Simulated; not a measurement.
# V2Na2F6, r2SCAN: a self-consistent calculation at fixed positions

Program: an electronic-structure code (development build), plane waves with its own PAW datasets. The cell is a known structure type with other elements put in, at an estimated volume. It was generated, and needn't be a real material.

## Input

Lengths are in Å, energies in eV and positions fractional. Keys for the starting density, mixing and convergence are left out.

```yaml
crystal:
  lattice:
    - [3.04881376, 0.0, 0.0]
    - [1.52440638, -5.0589132, 0.0]
    - [0.0, 0.0, -7.44118243]
  atoms:
    - { symbol: V, position: [0.0, 0.0, 0.0], spin: 2.0 }
    - { symbol: V, position: [0.0, 0.0, 0.5], spin: -2.0 }
    - { symbol: Na, position: [0.254, 0.492, 0.75], spin: 0.0 }
    - { symbol: Na, position: [0.746, 0.508, 0.25], spin: 0.0 }
    - { symbol: F, position: [0.9276, 0.1448, 0.75], spin: 0.0 }
    - { symbol: F, position: [0.0724, 0.8552, 0.25], spin: 0.0 }
    - { symbol: F, position: [0.6273, 0.7454, 0.9424], spin: 0.0 }
    - { symbol: F, position: [0.3727, 0.2546, 0.4424], spin: 0.0 }
    - { symbol: F, position: [0.3727, 0.2546, 0.0576], spin: 0.0 }
    - { symbol: F, position: [0.6273, 0.7454, 0.5576], spin: 0.0 }
kpoints:
  mp_grid: { grid: [6, 4, 3], shift: [0.0, 0.0, 0.5] }
magnetization:
  spin_polarized: true
  magnetic_field: -4.95
scf:
  occupations: { method: cold, width: 0.0629 }
hamiltonian:
  pseudopotentials: { kind: paw }
  xc: r2scan
basis:
  ecutwfc: 500
```

## Result

- Free energy: -13682.4391 eV per cell, -1368.2439 eV per atom (its zero depends on the PAW datasets)
- Energy extrapolated to zero smearing: -13682.4391 eV per cell
- Valence electrons: 86
- k-points at the start of the run: 38
- Spin: collinear
- Total spin moment of the cell: about 0.0 μB

Electrons near each atom are the smooth valence density's integral over a sphere (radii in Å: V 1.40, Na 1.40, F 0.96). The spheres may overlap, only waves up to 11 Å⁻¹ are summed, and the values aren't ionic charges. The spin moments are the program's own, from other spheres that don't overlap.

| Atom | Electrons | Spin moment, μB |
|---|---|---|
| V 1 | 12.62 | 2.18 |
| V 2 | 12.62 | -2.18 |
| Na 3 | 8.32 | 0.00 |
| Na 4 | 8.32 | 0.00 |
| F 5 | 6.81 | 0.00 |
| F 6 | 6.81 | 0.00 |
| F 7 | 6.78 | 0.03 |
| F 8 | 6.78 | -0.03 |
| F 9 | 6.78 | 0.03 |
| F 10 | 6.78 | -0.03 |

Long-wave Fourier components of the smooth valence density, as its integral over the cell times exp(-iG·r), in electrons:

| h k l | d, Å | Re | Im |
|---|---|---|---|
| 0 1 0 | 5.059 | 13.2 | 0.00 |
| 0 1 1 | 4.184 | 1.78 | 0.00 |
| 0 1 -1 | 4.184 | -1.78 | 0.00 |
| 0 0 2 | 3.721 | 10.7 | 0.00 |
| 0 1 2 | 2.997 | 22.8 | 0.00 |
| 0 1 -2 | 2.997 | 22.8 | 0.00 |
| 1 0 0 | 2.919 | 10.8 | 0.00 |
| 1 1 0 | 2.919 | 10.8 | 0.00 |
| 1 0 1 | 2.717 | 2.88 | 0.00 |
| 1 0 -1 | 2.717 | -2.88 | 0.00 |
| 1 1 1 | 2.717 | -2.88 | 0.00 |
| 1 1 -1 | 2.717 | 2.88 | 0.00 |
| 0 2 0 | 2.530 | 4.81 | 0.00 |
| 0 2 1 | 2.395 | 8.40 | 0.00 |

This state isn't known to be the ground state.
